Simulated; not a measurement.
# Pd9Tl9Y9, r2SCAN: a self-consistent calculation at fixed positions

Program: an electronic-structure code (development build), plane waves with its own PAW datasets. The cell is a slab in vacuum. It was generated, and needn't be a real material.

## Input

Lengths are in Å, energies in eV and positions fractional. Keys for the starting density, mixing and convergence are left out.

```yaml
crystal:
  lattice:
    - [3.732351, 0.0, 0.0]
    - [-0.019505, 7.747455, 0.0]
    - [0.0, 0.0, 35.6445887]
  atoms:
    - { symbol: Pd, position: [0.51128, 0.034362, 0.24182777] }
    - { symbol: Pd, position: [0.495834, 0.563845, 0.4331859] }
    - { symbol: Pd, position: [0.490186, 0.100189, 0.623094] }
    - { symbol: Tl, position: [0.943586, 0.696844, 0.38460362] }
    - { symbol: Tl, position: [0.951297, 0.152805, 0.5767612] }
    - { symbol: Tl, position: [0.942722, 0.720152, 0.76153463] }
    - { symbol: Tl, position: [0.00526, 0.875946, 0.23846537] }
    - { symbol: Tl, position: [0.04173, 0.304365, 0.43544501] }
    - { symbol: Tl, position: [0.015238, 0.828355, 0.62876805] }
    - { symbol: Tl, position: [0.041684, 0.151677, 0.30330362] }
    - { symbol: Tl, position: [0.915082, 0.679632, 0.47567296] }
    - { symbol: Tl, position: [0.925722, 0.179086, 0.66400318] }
    - { symbol: Pd, position: [0.074973, 0.543926, 0.30459342] }
    - { symbol: Pd, position: [0.028875, 0.090702, 0.49697603] }
    - { symbol: Pd, position: [0.945453, 0.566156, 0.68049995] }
    - { symbol: Pd, position: [0.985717, 0.081991, 0.36967247] }
    - { symbol: Pd, position: [0.933572, 0.572789, 0.56254193] }
    - { symbol: Pd, position: [0.981969, 0.071333, 0.74599229] }
    - { symbol: "Y", position: [0.457942, 0.853404, 0.32898132] }
    - { symbol: "Y", position: [0.479335, 0.355834, 0.51138619] }
    - { symbol: "Y", position: [0.547496, 0.840218, 0.70889208] }
    - { symbol: "Y", position: [0.56341, 0.492568, 0.24756048] }
    - { symbol: "Y", position: [0.465671, 0.955569, 0.42011895] }
    - { symbol: "Y", position: [0.426732, 0.492868, 0.62178932] }
    - { symbol: "Y", position: [0.491396, 0.374133, 0.35727537] }
    - { symbol: "Y", position: [0.446085, 0.843161, 0.55218066] }
    - { symbol: "Y", position: [0.486268, 0.368435, 0.73320029] }
kpoints:
  mp_grid: { grid: [5, 3, 1], shift: [0.5, 0.5, 0.0] }
magnetization:
  spin_polarized: false
scf:
  occupations: { method: fermi_dirac }
  lower_state_search: "off"
hamiltonian:
  pseudopotentials: { kind: paw }
  xc: r2scan
efield:
  axis: 3
  dipole_correction: true
  amplitude: 0.21
basis:
  ecutwfc: 500
```

## Result

- Free energy: -200742.2239 eV per cell, -7434.8972 eV per atom (its zero depends on the PAW datasets)
- Energy extrapolated to zero smearing: -200741.9806 eV per cell
- Valence electrons: 378
- k-points at the start of the run: 8
- Spin: not polarised

Electrons near each atom are the smooth valence density's integral over a sphere (radii in Å: Pd 1.40, Tl 1.40, Y 1.40). The spheres may overlap, only waves up to 11 Å⁻¹ are summed, and the values aren't ionic charges.

| Atom | Electrons |
|---|---|
| Pd 1 | 17.79 |
| Pd 2 | 17.71 |
| Pd 3 | 17.93 |
| Tl 4 | 11.64 |
| Tl 5 | 11.62 |
| Tl 6 | 11.46 |
| Tl 7 | 11.85 |
| Tl 8 | 11.52 |
| Tl 9 | 11.53 |
| Tl 10 | 11.57 |
| Tl 11 | 11.56 |
| Tl 12 | 11.69 |
| Pd 13 | 17.40 |
| Pd 14 | 17.33 |
| Pd 15 | 17.44 |
| Pd 16 | 17.66 |
| Pd 17 | 17.40 |
| Pd 18 | 17.30 |
| Y 19 | 8.92 |
| Y 20 | 8.84 |
| Y 21 | 9.02 |
| Y 22 | 8.76 |
| Y 23 | 8.93 |
| Y 24 | 8.90 |
| Y 25 | 8.88 |
| Y 26 | 8.84 |
| Y 27 | 8.74 |

Long-wave Fourier components of the smooth valence density, as the integral over the cell of the density times exp(-iG·r), in electrons:

| h k l | d, Å | Re | Im |
|---|---|---|---|
| 0 0 1 | 35.645 | -207 | -4.48 |
| 0 0 2 | 17.822 | -44.6 | -2.78 |
| 0 0 3 | 11.882 | 63.4 | 2.69 |
| 0 0 4 | 8.911 | 24.7 | 8.91 |
| 0 1 0 | 7.747 | 16.6 | 2.32 |
| 0 1 1 | 7.571 | 4.72 | 1.48 |
| 0 1 -1 | 7.571 | 4.02 | 7.66 |
| 0 0 5 | 7.129 | -3.34 | -9.23 |
| 0 1 2 | 7.105 | -25.0 | -16.1 |
| 0 1 -2 | 7.105 | -19.0 | 1.35 |
| 0 1 3 | 6.490 | 5.65 | 9.36 |
| 0 1 -3 | 6.490 | -4.79 | -17.7 |
| 0 0 6 | 5.941 | -41.8 | 1.55 |
| 0 1 4 | 5.847 | 2.98 | 1.42 |

This state isn't known to be the ground state.
